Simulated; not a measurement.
# Cr2Cl2O2, HSE06: a self-consistent calculation at fixed positions

Program: an electronic-structure code (development build), plane waves with its own PAW datasets. The cell is a known structure type with other elements put in, at an estimated volume. It was generated, and needn't be a real material.

## Input

Lengths are in Å, energies in eV and positions fractional. Keys for the starting density, mixing and convergence are left out.

```yaml
crystal:
  lattice:
    - [3.775107, 0.0, 0.0]
    - [0.0, 3.366718, 0.0]
    - [0.0, 0.0, 7.998446]
  atoms:
    - { symbol: Cr, position: [0.0, 0.5, 0.122], spin: 3.0 }
    - { symbol: Cr, position: [0.5, 0.0, 0.878], spin: 3.0 }
    - { symbol: Cl, position: [0.0, 0.0, 0.32] }
    - { symbol: Cl, position: [0.5, 0.5, 0.68] }
    - { symbol: O, position: [0.0, 0.0, 0.935] }
    - { symbol: O, position: [0.5, 0.5, 0.065] }
kpoints:
  mp_grid: { grid: [5, 5, 3], shift: [0, 0, 0] }
magnetization:
  spin_polarized: true
scf:
  occupations: { method: cold, width: 0.1818 }
hamiltonian:
  pseudopotentials: { kind: paw }
  xc: hse06
basis:
  ecutwfc: 420
```

## Result

- Free energy: -10053.7969 eV per cell, -1675.6328 eV per atom (its zero depends on the PAW datasets)
- Energy extrapolated to zero smearing: -10053.7969 eV per cell
- Valence electrons: 54
- k-points at the start of the run: 18
- Spin: collinear
- Total spin moment of the cell: about 6.0 μB

Electrons near each atom are the smooth valence density's integral over a sphere (radii in Å: Cr 1.40, Cl 1.28, O 0.95). The spheres may overlap, only waves up to 11 Å⁻¹ are summed, and the values aren't ionic charges. The spin moments are the program's own, from other spheres that don't overlap.

| Atom | Electrons | Spin moment, μB |
|---|---|---|
| Cr 1 | 13.54 | 2.46 |
| Cr 2 | 13.54 | 2.46 |
| Cl 3 | 6.30 | -0.02 |
| Cl 4 | 6.30 | -0.02 |
| O 5 | 5.74 | -0.01 |
| O 6 | 5.74 | -0.01 |

Long-wave Fourier components of the smooth valence density, as its integral over the cell times exp(-iG·r), in electrons:

| h k l | d, Å | Re | Im |
|---|---|---|---|
| 0 0 1 | 7.998 | 23.9 | 0.00 |
| 0 0 2 | 3.999 | 1.72 | 0.00 |
| 1 0 1 | 3.414 | 0.00 | -17.3 |
| 1 0 -1 | 3.414 | 0.00 | 17.3 |
| 0 1 1 | 3.103 | 0.00 | 10.0 |
| 0 1 -1 | 3.103 | 0.00 | -10.0 |
| 1 0 2 | 2.745 | 0.00 | -6.63 |
| 1 0 -2 | 2.745 | 0.00 | 6.63 |
| 0 0 3 | 2.666 | -3.01 | 0.00 |
| 0 1 2 | 2.576 | 0.00 | 26.7 |
| 0 1 -2 | 2.576 | 0.00 | -26.7 |
| 1 1 0 | 2.513 | -3.24 | 0.00 |
| 1 -1 0 | 2.513 | -3.24 | 0.00 |
| 1 1 1 | 2.397 | -6.32 | 0.00 |

This state isn't known to be the ground state. A hybrid can settle in a wrong state on a partly filled d or f shell, so these values are doubtful.
